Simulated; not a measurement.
# Ru, PBE: a self-consistent calculation at fixed positions

Program: an electronic-structure code (development build), plane waves with its own PAW datasets. The system is an isolated atom, molecule or cluster in a periodic box.

## Input

Lengths are in Å, energies in eV and positions fractional. Keys for the starting density, mixing and convergence are left out.

```yaml
crystal:
  lattice:
    - [7.603255, 0.0, 0.0]
    - [0.0, 7.689795, 0.0]
    - [0.0, 0.0, 7.661681]
  atoms:
    - { symbol: Ru, position: [0.5, 0.5, 0.5], spin: 4.0 }
kpoints:
  mp_grid: { grid: [1, 1, 1], shift: [0.0, 0.0, 0.0] }
magnetization:
  spin_polarized: true
scf:
  occupations: { method: fermi_dirac }
hamiltonian:
  pseudopotentials: { kind: paw }
  xc: pbe
basis:
  ecutwfc: 420
```

## Result

- Free energy: -5872.0184 eV per cell, -5872.0184 eV per atom (its zero depends on the PAW datasets)
- Energy extrapolated to zero smearing: -5871.9956 eV per cell
- Valence electrons: 16
- k-points at the start of the run: 1
- Spin: collinear
- Total spin moment of the cell: about 4.0 μB

Electrons near each atom are the smooth valence density's integral over a sphere (radii in Å: Ru 1.40). The spheres may overlap, only waves up to 11 Å⁻¹ are summed, and the values aren't ionic charges. The spin moments are the program's own, from other spheres that don't overlap.

| Atom | Electrons | Spin moment, μB |
|---|---|---|
| Ru 1 | 14.45 | 3.96 |

Long-wave Fourier components of the smooth valence density, as its integral over the cell times exp(-iG·r), in electrons:

| h k l | d, Å | Re | Im |
|---|---|---|---|
| 0 1 0 | 7.690 | -14.6 | 0.00 |
| 0 0 1 | 7.662 | -14.6 | 0.00 |
| 1 0 0 | 7.603 | -14.6 | 0.00 |
| 0 1 1 | 5.428 | 13.4 | 0.00 |
| 0 1 -1 | 5.428 | 13.4 | 0.00 |
| 1 1 0 | 5.407 | 13.4 | 0.00 |
| 1 -1 0 | 5.407 | 13.4 | 0.00 |
| 1 0 1 | 5.397 | 13.4 | 0.00 |
| 1 0 -1 | 5.397 | 13.4 | 0.00 |
| 1 1 1 | 4.418 | -12.4 | 0.00 |
| 1 1 -1 | 4.418 | -12.4 | 0.00 |
| 1 -1 1 | 4.418 | -12.4 | 0.00 |
| 1 -1 -1 | 4.418 | -12.4 | 0.00 |
| 0 2 0 | 3.845 | 11.6 | 0.00 |

This state isn't known to be the ground state.
